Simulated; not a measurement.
# TlCl, PBE: a self-consistent calculation at fixed positions

Program: an electronic-structure code (development build), plane waves with its own PAW datasets. The cell is a known structure type with other elements put in, at an estimated volume. It was generated, and needn't be a real material.

## Input

Lengths are in Å, energies in eV and positions fractional. Keys for the starting density, mixing and convergence are left out.

```yaml
crystal:
  lattice:
    - [3.871263, 0.0, 0.0]
    - [0.0, 3.871263, 0.0]
    - [0.0, 0.0, 3.871263]
  atoms:
    - { symbol: Tl, position: [0.0, 0.0, 0.0] }
    - { symbol: Cl, position: [0.5, 0.5, 0.5] }
kpoints:
  mp_grid: { grid: [5, 5, 5], shift: [0.0, 0.0, 0.0] }
magnetization:
  spin_polarized: false
scf:
  occupations: { method: fermi_dirac }
  lower_state_search: "off"
hamiltonian:
  pseudopotentials: { kind: paw }
  xc: pbe
basis:
  ecutwfc: 420
```

## Result

- Free energy: -12525.6081 eV per cell, -6262.8041 eV per atom (its zero depends on the PAW datasets)
- Energy extrapolated to zero smearing: -12525.6081 eV per cell
- Valence electrons: 20
- k-points at the start of the run: 10
- Spin: not polarised

Electrons near each atom are the smooth valence density's integral over a sphere (radii in Å: Tl 1.40, Cl 1.28). The spheres may overlap, only waves up to 11 Å⁻¹ are summed, and the values aren't ionic charges.

| Atom | Electrons |
|---|---|
| Tl 1 | 11.11 |
| Cl 2 | 6.15 |

Long-wave Fourier components of the smooth valence density, as its integral over the cell times exp(-iG·r), in electrons:

| h k l | d, Å | Re | Im |
|---|---|---|---|
| 0 0 1 | 3.871 | 3.88 | 0.00 |
| 0 1 0 | 3.871 | 3.88 | 0.00 |
| 1 0 0 | 3.871 | 3.88 | 0.00 |
| 0 1 1 | 2.737 | 9.29 | 0.00 |
| 0 1 -1 | 2.737 | 9.29 | 0.00 |
| 1 0 1 | 2.737 | 9.29 | 0.00 |
| 1 0 -1 | 2.737 | 9.29 | 0.00 |
| 1 1 0 | 2.737 | 9.29 | 0.00 |
| 1 -1 0 | 2.737 | 9.29 | 0.00 |
| 1 1 1 | 2.235 | 2.81 | 0.00 |
| 1 1 -1 | 2.235 | 2.81 | 0.00 |
| 1 -1 1 | 2.235 | 2.81 | 0.00 |
| 1 -1 -1 | 2.235 | 2.81 | 0.00 |
| 0 0 2 | 1.936 | 4.80 | 0.00 |

This state isn't known to be the ground state.
